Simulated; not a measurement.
# S8Pd4Ba8O8, a composed functional: a self-consistent calculation at fixed positions

Program: an electronic-structure code (development build), plane waves with its own PAW datasets. The cell is a crystal's, with a point defect. It was generated, and needn't be a real material.

## Input

Lengths are in Å, energies in eV and positions fractional. Keys for the starting density, mixing and convergence are left out.

```yaml
crystal:
  lattice:
    - [-2.128641, 2.233342, 7.574629]
    - [8.722945, -0.001754, 0.061934]
    - [-0.001754, 9.027165, -0.028162]
  atoms:
    - { symbol: S, position: [0.493781, 0.143202, 0.651956] }
    - { symbol: S, position: [0.461826, 0.591701, 0.62294] }
    - { symbol: S, position: [0.483352, 0.13759, 0.142197] }
    - { symbol: S, position: [0.512549, 0.638725, 0.12627] }
    - { symbol: S, position: [0.530919, 0.373271, 0.8766] }
    - { symbol: S, position: [0.524438, 0.888454, 0.837668] }
    - { symbol: Pd, position: [0.476386, 0.373782, 0.400278] }
    - { symbol: S, position: [0.471362, 0.859444, 0.343796] }
    - { symbol: Ba, position: [0.731578, 0.188204, 0.296393] }
    - { symbol: Ba, position: [0.715294, 0.684099, 0.290829] }
    - { symbol: Ba, position: [0.734921, 0.17123, 0.828462] }
    - { symbol: Ba, position: [0.763366, 0.665317, 0.791656] }
    - { symbol: Ba, position: [0.246607, 0.313326, 0.181855] }
    - { symbol: Ba, position: [0.295012, 0.818972, 0.162774] }
    - { symbol: Ba, position: [0.251231, 0.332068, 0.688695] }
    - { symbol: Ba, position: [0.260755, 0.810728, 0.719135] }
    - { symbol: O, position: [0.020408, 0.976603, 0.247643] }
    - { symbol: O, position: [0.000336, 0.482885, 0.280378] }
    - { symbol: O, position: [0.992076, 0.007553, 0.732878] }
    - { symbol: O, position: [0.016482, 0.503661, 0.730898] }
    - { symbol: O, position: [0.97628, 0.268282, 0.022286] }
    - { symbol: O, position: [0.997973, 0.732438, 0.009028] }
    - { symbol: O, position: [0.013768, 0.22198, 0.509681] }
    - { symbol: O, position: [0.009419, 0.723241, 0.48229] }
    - { symbol: Pd, position: [0.997454, 0.974215, 0.976738] }
    - { symbol: Pd, position: [0.035673, 0.501297, 0.993439] }
    - { symbol: S, position: [0.00564, 0.976571, 0.490576] }
    - { symbol: Pd, position: [0.994835, 0.476649, 0.495901] }
kpoints:
  mp_grid: { grid: [3, 2, 2], shift: [0.5, 0.0, 0.5] }
magnetization:
  spin_polarized: false
scf:
  occupations: { method: fermi_dirac }
  lower_state_search: "off"
hamiltonian:
  pseudopotentials: { kind: paw }
  xc: { exchange: rpw86, correlation: lyp }
total_charge: -1
basis:
  ecutwfc: 420
```

## Result

- Free energy: -87990.3324 eV per cell, -3142.5119 eV per atom (its zero depends on the PAW datasets)
- Energy extrapolated to zero smearing: -87989.9921 eV per cell
- Valence electrons: 249
- k-points at the start of the run: 6
- Spin: not polarised

Electrons near each atom are the smooth valence density's integral over a sphere (radii in Å: S 1.32, Pd 1.40, Ba 1.40, O 0.95). The spheres may overlap, only waves up to 11 Å⁻¹ are summed, and the values aren't ionic charges.

| Atom | Electrons |
|---|---|
| S 1 | 5.29 |
| S 2 | 5.50 |
| S 3 | 5.45 |
| S 4 | 5.52 |
| S 5 | 5.35 |
| S 6 | 5.50 |
| Pd 7 | 17.26 |
| S 8 | 5.46 |
| Ba 9 | 7.45 |
| Ba 10 | 7.56 |
| Ba 11 | 7.55 |
| Ba 12 | 7.43 |
| Ba 13 | 7.46 |
| Ba 14 | 7.64 |
| Ba 15 | 7.63 |
| Ba 16 | 7.50 |
| O 17 | 5.46 |
| O 18 | 5.58 |
| O 19 | 5.49 |
| O 20 | 5.55 |
| O 21 | 5.58 |
| O 22 | 5.57 |
| O 23 | 5.49 |
| O 24 | 5.48 |
| Pd 25 | 17.00 |
| Pd 26 | 17.19 |
| S 27 | 4.89 |
| Pd 28 | 17.26 |

Long-wave Fourier components of the smooth valence density, as its integral over the cell times exp(-iG·r), in electrons:

| h k l | d, Å | Re | Im |
|---|---|---|---|
| 0 0 1 | 8.668 | 3.96 | -4.26 |
| 0 1 0 | 8.415 | -23.3 | -8.01 |
| 1 0 0 | 7.596 | 42.0 | -7.28 |
| 1 0 1 | 6.718 | 16.2 | 11.8 |
| 1 -1 0 | 6.564 | -5.23 | -3.42 |
| 0 1 1 | 6.271 | 16.7 | 17.1 |
| 0 1 -1 | 5.828 | 24.0 | 6.78 |
| 1 -1 1 | 5.769 | -4.23 | -0.17 |
| 1 0 -1 | 5.056 | 17.8 | -8.02 |
| 1 1 0 | 5.019 | -4.54 | 12.6 |
| 1 1 1 | 4.850 | 4.28 | -1.78 |
| 1 -1 -1 | 4.823 | 2.06 | 8.15 |
| 0 0 2 | 4.334 | 11.6 | 11.5 |
| 1 0 2 | 4.319 | 21.1 | -8.34 |

This state isn't known to be the ground state.
